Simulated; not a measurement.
# Os4Na4H4, PBE: a self-consistent calculation at fixed positions

Program: an electronic-structure code (development build), plane waves with its own PAW datasets. The cell is a known structure type with other elements put in, at an estimated volume. It was generated, and needn't be a real material.

## Input

Lengths are in Å, energies in eV and positions fractional. Keys for the starting density, mixing and convergence are left out.

```yaml
crystal:
  lattice:
    - [0.0, 0.0, 4.65275099]
    - [4.41861857, -4.41861857, 2.326375]
    - [4.41861857, 4.41861857, -2.326375]
  atoms:
    - { symbol: Os, position: [0.75, 0.18, 0.18], spin: 2.0 }
    - { symbol: Os, position: [0.07, 0.18, 0.82], spin: 2.0 }
    - { symbol: Os, position: [0.75, 0.82, 0.82], spin: 2.0 }
    - { symbol: Os, position: [0.43, 0.82, 0.18], spin: 2.0 }
    - { symbol: Na, position: [0.25, 0.18, 0.18], spin: 0.0 }
    - { symbol: Na, position: [0.57, 0.18, 0.82], spin: 0.0 }
    - { symbol: Na, position: [0.25, 0.82, 0.82], spin: 0.0 }
    - { symbol: Na, position: [0.93, 0.82, 0.18], spin: 0.0 }
    - { symbol: H, position: [0.897, 0.203, 0.497], spin: 0.0 }
    - { symbol: H, position: [0.9, 0.497, 0.797], spin: 0.0 }
    - { symbol: H, position: [0.603, 0.797, 0.503], spin: 0.0 }
    - { symbol: H, position: [0.6, 0.503, 0.203], spin: 0.0 }
kpoints:
  mp_grid: { grid: [5, 3, 3], shift: [0.0, 0.0, 0.0] }
magnetization:
  spin_polarized: true
scf:
  occupations: { method: fermi_dirac }
hamiltonian:
  pseudopotentials: { kind: paw }
  xc: pbe
basis:
  ecutwfc: 420
```

## Result

- Free energy: -51518.0603 eV per cell, -4293.1717 eV per atom (its zero depends on the PAW datasets)
- Energy extrapolated to zero smearing: -51517.8831 eV per cell
- Valence electrons: 104
- k-points at the start of the run: 23
- Spin: collinear
- Total spin moment of the cell: about 4.1 μB

Electrons near each atom are the smooth valence density's integral over a sphere (radii in Å: Os 1.40, Na 1.40, H 0.66). The spheres may overlap, only waves up to 11 Å⁻¹ are summed, and the values aren't ionic charges. The spin moments are the program's own, from other spheres that don't overlap.

| Atom | Electrons | Spin moment, μB |
|---|---|---|
| Os 1 | 14.79 | 0.59 |
| Os 2 | 14.79 | 0.59 |
| Os 3 | 14.79 | 0.59 |
| Os 4 | 14.79 | 0.59 |
| Na 5 | 9.62 | 0.02 |
| Na 6 | 9.62 | 0.02 |
| Na 7 | 9.62 | 0.02 |
| Na 8 | 9.62 | 0.02 |
| H 9 | 0.59 | 0.00 |
| H 10 | 0.59 | 0.00 |
| H 11 | 0.59 | 0.00 |
| H 12 | 0.59 | 0.00 |

Long-wave Fourier components of the smooth valence density, as its integral over the cell times exp(-iG·r), in electrons:

| h k l | d, Å | Re | Im |
|---|---|---|---|
| 0 0 1 | 6.249 | 36.5 | 0.00 |
| 0 1 0 | 6.249 | 36.5 | 0.00 |
| 0 1 1 | 4.419 | 13.4 | 0.00 |
| 0 1 -1 | 4.419 | 13.4 | 0.00 |
| 1 0 -1 | 4.117 | 0.00 | -6.93 |
| 1 1 0 | 4.117 | 0.00 | -6.93 |
| 1 1 -1 | 4.117 | 0.00 | 6.93 |
| 1 0 0 | 4.117 | 0.00 | 6.93 |
| 0 0 2 | 3.124 | -40.7 | 0.00 |
| 0 2 0 | 3.124 | -40.7 | 0.00 |
| 1 0 -2 | 3.012 | 0.00 | -5.80 |
| 1 1 1 | 3.012 | 0.00 | -5.80 |
| 1 1 -2 | 3.012 | 0.00 | 5.73 |
| 1 2 0 | 3.012 | 0.00 | -5.73 |

This state isn't known to be the ground state.
